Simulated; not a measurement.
# Yb2Ce2Se6, PBE: a self-consistent calculation at fixed positions

Program: an electronic-structure code (development build), plane waves with its own PAW datasets. The cell is a slab in vacuum. It was generated, and needn't be a real material.

## Input

Lengths are in Å, energies in eV and positions fractional. Keys for the starting density, mixing and convergence are left out.

```yaml
crystal:
  lattice:
    - [12.309558, 0.0, 0.0]
    - [0.419807, 3.984322, 0.0]
    - [0.0, 0.0, 13.992905]
  atoms:
    - { symbol: Yb, position: [0.047119, 0.103042, 0.074274] }
    - { symbol: Yb, position: [0.704798, 0.150929, 0.264471] }
    - { symbol: Ce, position: [0.022684, 0.942298, 0.355917] }
    - { symbol: Ce, position: [0.350306, 0.352636, 0.134734] }
    - { symbol: Se, position: [0.83756, 0.117022, 0.099392] }
    - { symbol: Se, position: [0.293174, 0.916944, 0.030011] }
    - { symbol: Se, position: [0.090963, 0.475247, 0.219681] }
    - { symbol: Se, position: [0.574202, 0.72889, 0.159737] }
    - { symbol: Se, position: [0.289116, 0.779065, 0.326098] }
    - { symbol: Se, position: [0.831317, 0.52451, 0.334302] }
kpoints:
  mp_grid: { grid: [2, 5, 1], shift: [0.0, 0.0, 0.0] }
magnetization:
  spin_polarized: false
scf:
  occupations: { method: fermi_dirac }
  lower_state_search: "off"
hamiltonian:
  pseudopotentials: { kind: paw }
  xc: pbe
basis:
  ecutwfc: 420
```

## Result

- Free energy: -73565.4011 eV per cell, -7356.5401 eV per atom (its zero depends on the PAW datasets)
- Energy extrapolated to zero smearing: -73565.0275 eV per cell
- Valence electrons: 168
- k-points at the start of the run: 6
- Spin: not polarised

Electrons near each atom are the smooth valence density's integral over a sphere (radii in Å: Yb 1.40, Ce 1.40, Se 1.40). The spheres may overlap, only waves up to 11 Å⁻¹ are summed, and the values aren't ionic charges.

| Atom | Electrons |
|---|---|
| Yb 1 | 22.12 |
| Yb 2 | 22.08 |
| Ce 3 | 9.31 |
| Ce 4 | 9.39 |
| Se 5 | 14.94 |
| Se 6 | 15.28 |
| Se 7 | 15.14 |
| Se 8 | 14.90 |
| Se 9 | 14.77 |
| Se 10 | 15.15 |

Long-wave Fourier components of the smooth valence density, as its integral over the cell times exp(-iG·r), in electrons:

| h k l | d, Å | Re | Im |
|---|---|---|---|
| 0 0 1 | 13.993 | 43.8 | -120 |
| 1 0 0 | 12.242 | 26.9 | 0.38 |
| 1 0 1 | 9.213 | 16.9 | -29.4 |
| 1 0 -1 | 9.213 | -7.06 | 1.16 |
| 0 0 2 | 6.997 | -29.6 | -27.4 |
| 2 0 0 | 6.121 | -19.5 | -2.06 |
| 1 0 2 | 6.074 | 3.17 | -23.8 |
| 1 0 -2 | 6.074 | 12.4 | -26.3 |
| 2 0 1 | 5.608 | -0.97 | 12.9 |
| 2 0 -1 | 5.608 | 17.4 | -18.7 |
| 0 0 3 | 4.664 | 22.9 | -17.0 |
| 2 0 2 | 4.607 | -0.10 | -1.55 |
| 2 0 -2 | 4.607 | 26.9 | 42.8 |
| 1 0 3 | 4.359 | 1.04 | -28.0 |

This state isn't known to be the ground state.
